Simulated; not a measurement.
# Bi4S4Br4, a composed functional: a self-consistent calculation at fixed positions

Program: an electronic-structure code (development build), plane waves with its own PAW datasets. The cell is strained, with displaced atoms. It was generated, and needn't be a real material.

## Input

Lengths are in Å, energies in eV and positions fractional. Keys for the starting density, mixing and convergence are left out.

```yaml
crystal:
  lattice:
    - [8.106913, -0.16262, 0.146998]
    - [-0.196685, 9.123736, -0.38156]
    - [0.073499, -0.157738, 3.994649]
  atoms:
    - { symbol: Bi, position: [0.141272, 0.118662, 0.260002] }
    - { symbol: Bi, position: [0.86307, 0.857957, 0.795342] }
    - { symbol: Bi, position: [0.637543, 0.356121, 0.236777] }
    - { symbol: Bi, position: [0.342864, 0.656467, 0.790788] }
    - { symbol: S, position: [0.822671, 0.024144, 0.197933] }
    - { symbol: S, position: [0.202778, 0.973475, 0.756757] }
    - { symbol: S, position: [0.307331, 0.46616, 0.251762] }
    - { symbol: S, position: [0.723985, 0.543216, 0.734597] }
    - { symbol: Br, position: [0.487598, 0.820559, 0.267815] }
    - { symbol: Br, position: [0.530886, 0.16636, 0.716533] }
    - { symbol: Br, position: [0.985442, 0.687236, 0.237234] }
    - { symbol: Br, position: [0.009264, 0.304545, 0.755063] }
kpoints:
  mp_grid: { grid: [3, 2, 5], shift: [0.5, 0.0, 0.5] }
magnetization:
  spin_polarized: false
scf:
  occupations: { method: gaussian, width: 0.2472 }
  lower_state_search: "off"
hamiltonian:
  pseudopotentials: { kind: paw }
  xc: { exchange: r2scan, correlation: pbe }
total_charge: 2
basis:
  ecutwfc: 500
```

## Result

- Free energy: -64447.6330 eV per cell, -5370.6361 eV per atom (its zero depends on the PAW datasets)
- Energy extrapolated to zero smearing: -64447.5030 eV per cell
- Valence electrons: 110
- k-points at the start of the run: 16
- Spin: not polarised

Electrons near each atom are the smooth valence density's integral over a sphere (radii in Å: Bi 1.40, S 1.32, Br 1.40). The spheres may overlap, only waves up to 11 Å⁻¹ are summed, and the values aren't ionic charges.

| Atom | Electrons |
|---|---|
| Bi 1 | 12.69 |
| Bi 2 | 12.85 |
| Bi 3 | 12.51 |
| Bi 4 | 12.54 |
| S 5 | 5.58 |
| S 6 | 5.42 |
| S 7 | 5.20 |
| S 8 | 5.16 |
| Br 9 | 6.13 |
| Br 10 | 6.09 |
| Br 11 | 6.10 |
| Br 12 | 6.05 |

Long-wave Fourier components of the smooth valence density, as its integral over the cell times exp(-iG·r), in electrons:

| h k l | d, Å | Re | Im |
|---|---|---|---|
| 0 1 0 | 9.096 | 4.06 | 2.49 |
| 1 0 0 | 8.098 | 2.40 | -0.33 |
| 1 -1 0 | 6.170 | 14.5 | -2.65 |
| 1 1 0 | 5.933 | 18.0 | -0.17 |
| 0 2 0 | 4.548 | -5.11 | -0.77 |
| 2 0 0 | 4.049 | -4.26 | 0.96 |
| 1 -2 0 | 4.034 | 25.2 | 0.20 |
| 0 0 1 | 3.983 | 5.58 | -0.51 |
| 1 2 0 | 3.900 | -20.5 | -2.64 |
| 0 1 -1 | 3.761 | 17.3 | 3.86 |
| 2 -1 0 | 3.755 | 32.0 | 1.08 |
| 2 1 0 | 3.646 | -27.0 | -2.84 |
| 1 0 1 | 3.623 | 1.56 | 2.92 |
| 0 1 1 | 3.546 | -16.2 | 4.09 |

This state isn't known to be the ground state.
